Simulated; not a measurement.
# Si4Dy4, r2SCAN: a self-consistent calculation at fixed positions

Program: an electronic-structure code (development build), plane waves with its own PAW datasets. The cell is a known structure type with other elements put in, at an estimated volume. It was generated, and needn't be a real material.

## Input

Lengths are in Å, energies in eV and positions fractional. Keys for the starting density, mixing and convergence are left out.

```yaml
crystal:
  lattice:
    - [8.22699768, 0.0, 0.0]
    - [0.0, 4.0470327, 0.0]
    - [0.0, 0.0, 5.9773915]
  atoms:
    - { symbol: Si, position: [0.038, 0.25, 0.627] }
    - { symbol: Si, position: [0.462, 0.75, 0.127] }
    - { symbol: Si, position: [0.538, 0.25, 0.873] }
    - { symbol: Si, position: [0.962, 0.75, 0.373] }
    - { symbol: Dy, position: [0.1791, 0.25, 0.1169] }
    - { symbol: Dy, position: [0.3209, 0.75, 0.6169] }
    - { symbol: Dy, position: [0.6791, 0.25, 0.3831] }
    - { symbol: Dy, position: [0.8209, 0.75, 0.8831] }
kpoints:
  mp_grid: { grid: [3, 5, 3], shift: [0.0, 0.0, 0.0] }
magnetization:
  spin_polarized: true
scf:
  occupations: { method: fermi_dirac }
hamiltonian:
  pseudopotentials: { kind: paw }
  xc: r2scan
basis:
  ecutwfc: 500
```

## Result

- Free energy: -45035.1467 eV per cell, -5629.3933 eV per atom (its zero depends on the PAW datasets)
- Energy extrapolated to zero smearing: -45034.9783 eV per cell
- Valence electrons: 96
- k-points at the start of the run: 12
- Spin: collinear
- Total spin moment of the cell: about 20.7 μB

Electrons near each atom are the smooth valence density's integral over a sphere (radii in Å: Si 1.40, Dy 1.40). The spheres may overlap, only waves up to 11 Å⁻¹ are summed, and the values aren't ionic charges. The spin moments are the program's own, from other spheres that don't overlap.

| Atom | Electrons | Spin moment, μB |
|---|---|---|
| Si 1 | 3.25 | -0.02 |
| Si 2 | 3.25 | -0.02 |
| Si 3 | 3.25 | -0.02 |
| Si 4 | 3.25 | -0.02 |
| Dy 5 | 17.73 | 4.85 |
| Dy 6 | 17.73 | 4.85 |
| Dy 7 | 17.73 | 4.85 |
| Dy 8 | 17.73 | 4.85 |

Long-wave Fourier components of the smooth valence density, as its integral over the cell times exp(-iG·r), in electrons:

| h k l | d, Å | Re | Im |
|---|---|---|---|
| 1 0 1 | 4.836 | 13.9 | 0.00 |
| 1 0 -1 | 4.836 | 13.9 | 0.00 |
| 2 0 0 | 4.114 | -30.7 | 0.00 |
| 2 0 1 | 3.389 | -26.4 | 0.00 |
| 2 0 -1 | 3.389 | 26.4 | 0.00 |
| 0 1 1 | 3.351 | -31.9 | 0.00 |
| 0 1 -1 | 3.351 | 31.9 | 0.00 |
| 1 1 1 | 3.104 | -33.6 | 0.00 |
| 1 1 -1 | 3.104 | -33.6 | 0.00 |
| 1 -1 1 | 3.104 | 33.6 | 0.00 |
| 1 -1 -1 | 3.104 | 33.6 | 0.00 |
| 0 0 2 | 2.989 | 4.74 | 0.00 |
| 2 1 0 | 2.885 | -39.7 | 0.00 |
| 2 -1 0 | 2.885 | 39.7 | 0.00 |

This state isn't known to be the ground state. An open f shell has many self-consistent states, and a run often ends in a higher one.
